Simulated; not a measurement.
# Cr4F16Sr4, PBE: a self-consistent calculation at fixed positions

Program: an electronic-structure code (development build), plane waves with its own PAW datasets. The cell is a slab in vacuum. It was generated, and needn't be a real material.

## Input

Lengths are in Å, energies in eV and positions fractional. Keys for the starting density, mixing and convergence are left out.

```yaml
crystal:
  lattice:
    - [5.493084, 0.0, 0.0]
    - [-0.106801, 5.651565, 0.0]
    - [0.0, 0.0, 22.542983]
  atoms:
    - { symbol: Cr, position: [0.166576, 0.212905, 0.090399], spin: 3.0 }
    - { symbol: Cr, position: [0.682603, 0.744867, 0.335496], spin: 3.0 }
    - { symbol: Cr, position: [0.704141, 0.73041, 0.087543], spin: 3.0 }
    - { symbol: Cr, position: [0.171542, 0.290677, 0.33282], spin: 3.0 }
    - { symbol: F, position: [0.491463, 0.483465, 0.036223], spin: 0.0 }
    - { symbol: F, position: [0.035437, 0.048913, 0.280523], spin: 0.0 }
    - { symbol: F, position: [0.839546, 0.549954, 0.155106], spin: 0.0 }
    - { symbol: F, position: [0.370282, 0.110325, 0.397624], spin: 0.0 }
    - { symbol: F, position: [0.868587, 0.883473, 0.028115], spin: 0.0 }
    - { symbol: F, position: [0.353473, 0.436304, 0.278756], spin: 0.0 }
    - { symbol: F, position: [0.493781, 0.907916, 0.156003], spin: 0.0 }
    - { symbol: F, position: [0.988652, 0.438573, 0.40332], spin: 0.0 }
    - { symbol: F, position: [0.01507, 0.338515, 0.036101], spin: 0.0 }
    - { symbol: F, position: [0.491438, 0.92968, 0.28232], spin: 0.0 }
    - { symbol: F, position: [0.390515, 0.385801, 0.155846], spin: 0.0 }
    - { symbol: F, position: [0.889704, 0.9534, 0.394756], spin: 0.0 }
    - { symbol: F, position: [0.356076, 0.019707, 0.039046], spin: 0.0 }
    - { symbol: F, position: [0.850691, 0.589282, 0.280309], spin: 0.0 }
    - { symbol: F, position: [0.999327, 0.034247, 0.151538], spin: 0.0 }
    - { symbol: F, position: [0.480616, 0.585385, 0.398016], spin: 0.0 }
    - { symbol: Sr, position: [0.196369, 0.727039, 0.218797], spin: 0.0 }
    - { symbol: Sr, position: [0.676065, 0.27221, 0.456077], spin: 0.0 }
    - { symbol: Sr, position: [0.681231, 0.215621, 0.212244], spin: 0.0 }
    - { symbol: Sr, position: [0.181265, 0.780268, 0.454172], spin: 0.0 }
kpoints:
  mp_grid: { grid: [4, 3, 1], shift: [0.0, 0.5, 0.0] }
magnetization:
  spin_polarized: true
scf:
  occupations: { method: fermi_dirac }
hamiltonian:
  pseudopotentials: { kind: paw }
  xc: pbe
basis:
  ecutwfc: 420
```

## Result

- Free energy: -40638.3228 eV per cell, -1693.2635 eV per atom (its zero depends on the PAW datasets)
- Energy extrapolated to zero smearing: -40638.1764 eV per cell
- Valence electrons: 208
- k-points at the start of the run: 7
- Spin: collinear

Electrons near each atom are the smooth valence density's integral over a sphere (radii in Å: Cr 1.40, F 0.96, Sr 1.40). The spheres may overlap, only waves up to 11 Å⁻¹ are summed, and the values aren't ionic charges. The spin moments are the program's own, from other spheres that don't overlap.

| Atom | Electrons | Spin moment, μB |
|---|---|---|
| Cr 1 | 14.18 | 2.03 |
| Cr 2 | 13.81 | 2.84 |
| Cr 3 | 13.22 | 2.53 |
| Cr 4 | 13.76 | 2.81 |
| F 5 | 6.58 | -0.03 |
| F 6 | 6.74 | 0.03 |
| F 7 | 6.73 | 0.01 |
| F 8 | 6.74 | 0.03 |
| F 9 | 6.64 | 0.01 |
| F 10 | 6.81 | 0.05 |
| F 11 | 6.73 | 0.02 |
| F 12 | 6.74 | 0.03 |
| F 13 | 6.73 | 0.05 |
| F 14 | 6.76 | 0.03 |
| F 15 | 6.72 | 0.02 |
| F 16 | 6.73 | 0.03 |
| F 17 | 6.62 | 0.02 |
| F 18 | 6.78 | 0.05 |
| F 19 | 6.74 | 0.01 |
| F 20 | 6.75 | 0.03 |
| Sr 21 | 8.11 | 0.01 |
| Sr 22 | 8.07 | 0.00 |
| Sr 23 | 8.11 | 0.00 |
| Sr 24 | 8.06 | 0.00 |

Long-wave Fourier components of the smooth valence density, as its integral over the cell times exp(-iG·r), in electrons:

| h k l | d, Å | Re | Im |
|---|---|---|---|
| 0 0 1 | 22.543 | 10.4 | -136 |
| 0 0 2 | 11.271 | -5.16 | 0.95 |
| 0 0 3 | 7.514 | 20.8 | -50.2 |
| 0 1 0 | 5.652 | 1.17 | -1.70 |
| 0 0 4 | 5.636 | -16.4 | -20.3 |
| 1 0 0 | 5.492 | 1.32 | -1.71 |
| 0 1 1 | 5.482 | 5.17 | -1.81 |
| 0 1 -1 | 5.482 | 4.21 | -2.36 |
| 1 0 1 | 5.336 | -0.82 | 1.68 |
| 1 0 -1 | 5.336 | 2.56 | 1.20 |
| 0 1 2 | 5.052 | -0.09 | -9.07 |
| 0 1 -2 | 5.052 | 4.36 | 0.70 |
| 1 0 2 | 4.937 | 4.85 | 2.19 |
| 1 0 -2 | 4.937 | 0.53 | 0.62 |

This state isn't known to be the ground state.
